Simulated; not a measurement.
# BeCu, HSE06: a self-consistent calculation at fixed positions

Program: an electronic-structure code (development build), plane waves with its own PAW datasets. The cell is a known structure type with other elements put in, then strained and with its atoms displaced. It was generated, and needn't be a real material.

## Input

Lengths are in Å, energies in eV and positions fractional. Keys for the starting density, mixing and convergence are left out.

```yaml
crystal:
  lattice:
    - [0.011447, 2.025806, 2.007426]
    - [2.024793, 0.017594, 2.001279]
    - [2.070232, 2.065097, -0.027845]
  atoms:
    - { symbol: Be, position: [0.487321, 0.489305, 0.485485], spin: 0.0 }
    - { symbol: Cu, position: [0.040614, 0.975558, 0.98936], spin: 1.0 }
kpoints:
  mp_grid: { grid: [5, 5, 5], shift: [0, 0, 0] }
magnetization:
  spin_polarized: true
scf:
  occupations: { method: fermi_dirac }
hamiltonian:
  pseudopotentials: { kind: paw }
  xc: hse06
basis:
  ecutwfc: 420
```

## Result

The hybrid ran on the mesh above. Its free energy and density were then corrected to a 8×8×7 mesh, by adding the change that a PBE run showed between the two meshes.

- Free energy: -6715.1528 eV per cell, -3357.5764 eV per atom (its zero depends on the PAW datasets)
- Valence electrons: 21
- k-points at the start of the run: 63
- Spin: collinear, with every site's spin moment under 0.01 μB

Electrons near each atom are the smooth valence density's integral over a sphere (radii in Å: Be 1.31, Cu 1.40). The spheres may overlap, only waves up to 11 Å⁻¹ are summed, and the values aren't ionic charges.

| Atom | Electrons |
|---|---|
| Be 1 | 3.23 |
| Cu 2 | 19.30 |

Long-wave Fourier components of the smooth valence density, as the integral over the cell of the density times exp(-iG·r), in electrons:

| h k l | d, Å | Re | Im |
|---|---|---|---|
| 0 0 1 | 2.390 | 12.6 | 0.83 |
| 1 1 1 | 2.346 | 12.5 | -0.53 |
| 1 0 0 | 2.329 | 12.0 | -3.26 |
| 0 1 0 | 2.320 | 12.3 | 1.93 |
| 0 1 1 | 2.041 | 11.3 | 2.53 |
| 1 0 1 | 2.036 | 11.4 | -2.15 |
| 1 1 0 | 2.018 | 11.4 | -1.15 |
| 1 1 2 | 1.462 | 8.26 | 0.25 |
| 1 0 -1 | 1.447 | 7.73 | -2.60 |
| 0 1 -1 | 1.441 | 8.08 | 0.71 |
| 2 1 1 | 1.426 | 7.68 | -2.32 |
| 1 2 1 | 1.423 | 7.94 | 0.94 |
| 1 -1 0 | 1.422 | 7.33 | -3.20 |
| 0 1 2 | 1.246 | 6.43 | 1.89 |

This state isn't known to be the ground state.
